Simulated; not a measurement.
# Ni2AlB2, HSE06: a self-consistent calculation at fixed positions

Program: an electronic-structure code (development build), plane waves with its own PAW datasets. The cell is a known structure type with other elements put in, then strained and with its atoms displaced. It was generated, and needn't be a real material.

## Input

Lengths are in Å, energies in eV and positions fractional. Keys for the starting density, mixing and convergence are left out.

```yaml
crystal:
  lattice:
    - [3.047162, 0.068113, 0.107546]
    - [1.395371, -5.644057, 0.243259]
    - [-0.105138, 0.098413, -2.760702]
  atoms:
    - { symbol: Ni, position: [0.107775, 0.703423, 0.975224] }
    - { symbol: Ni, position: [0.868858, 0.278433, 0.976497] }
    - { symbol: Al, position: [0.486966, 0.004276, 0.478959] }
    - { symbol: B, position: [0.727203, 0.600556, 0.505357] }
    - { symbol: B, position: [0.282983, 0.421863, 0.520855] }
kpoints:
  mp_grid: { grid: [4, 2, 5], shift: [0, 0, 0] }
magnetization:
  spin_polarized: false
scf:
  occupations: { method: cold, width: 0.0233 }
hamiltonian:
  pseudopotentials: { kind: paw }
  xc: hse06
basis:
  ecutwfc: 420
```

## Result

The hybrid ran on the mesh above. Its free energy and density were then corrected to a 6×3×6 mesh, by adding the change that a PBE run showed between the two meshes.

- Free energy: -12525.7612 eV per cell, -2505.1522 eV per atom (its zero depends on the PAW datasets)
- Valence electrons: 45
- k-points at the start of the run: 22
- Spin: not polarised

Electrons near each atom are the smooth valence density's integral over a sphere (radii in Å: Ni 1.38, Al 1.40, B 1.15). The spheres may overlap, only waves up to 11 Å⁻¹ are summed, and the values aren't ionic charges.

| Atom | Electrons |
|---|---|
| Ni 1 | 18.51 |
| Ni 2 | 18.20 |
| Al 3 | 2.39 |
| B 4 | 3.33 |
| B 5 | 3.17 |

Long-wave Fourier components of the smooth valence density, as its integral over the cell times exp(-iG·r), in electrons:

| h k l | d, Å | Re | Im |
|---|---|---|---|
| 0 1 0 | 5.663 | -9.84 | -0.22 |
| 1 0 0 | 2.971 | 19.0 | 1.48 |
| 1 1 0 | 2.899 | 11.7 | 1.81 |
| 0 2 0 | 2.831 | -22.1 | -2.93 |
| 0 0 1 | 2.750 | 23.2 | 4.18 |
| 0 1 -1 | 2.546 | -4.17 | 0.60 |
| 1 -1 0 | 2.425 | -19.0 | -0.30 |
| 0 1 1 | 2.407 | -4.16 | -1.47 |
| 1 2 0 | 2.312 | -20.9 | -4.50 |
| 1 1 -1 | 2.092 | 11.2 | -0.23 |
| 1 0 -1 | 2.076 | 15.8 | -1.24 |
| 0 2 -1 | 2.047 | -19.4 | 0.74 |
| 1 0 1 | 1.965 | 14.8 | 3.35 |
| 1 1 1 | 1.911 | 9.52 | 2.65 |

This state isn't known to be the ground state.
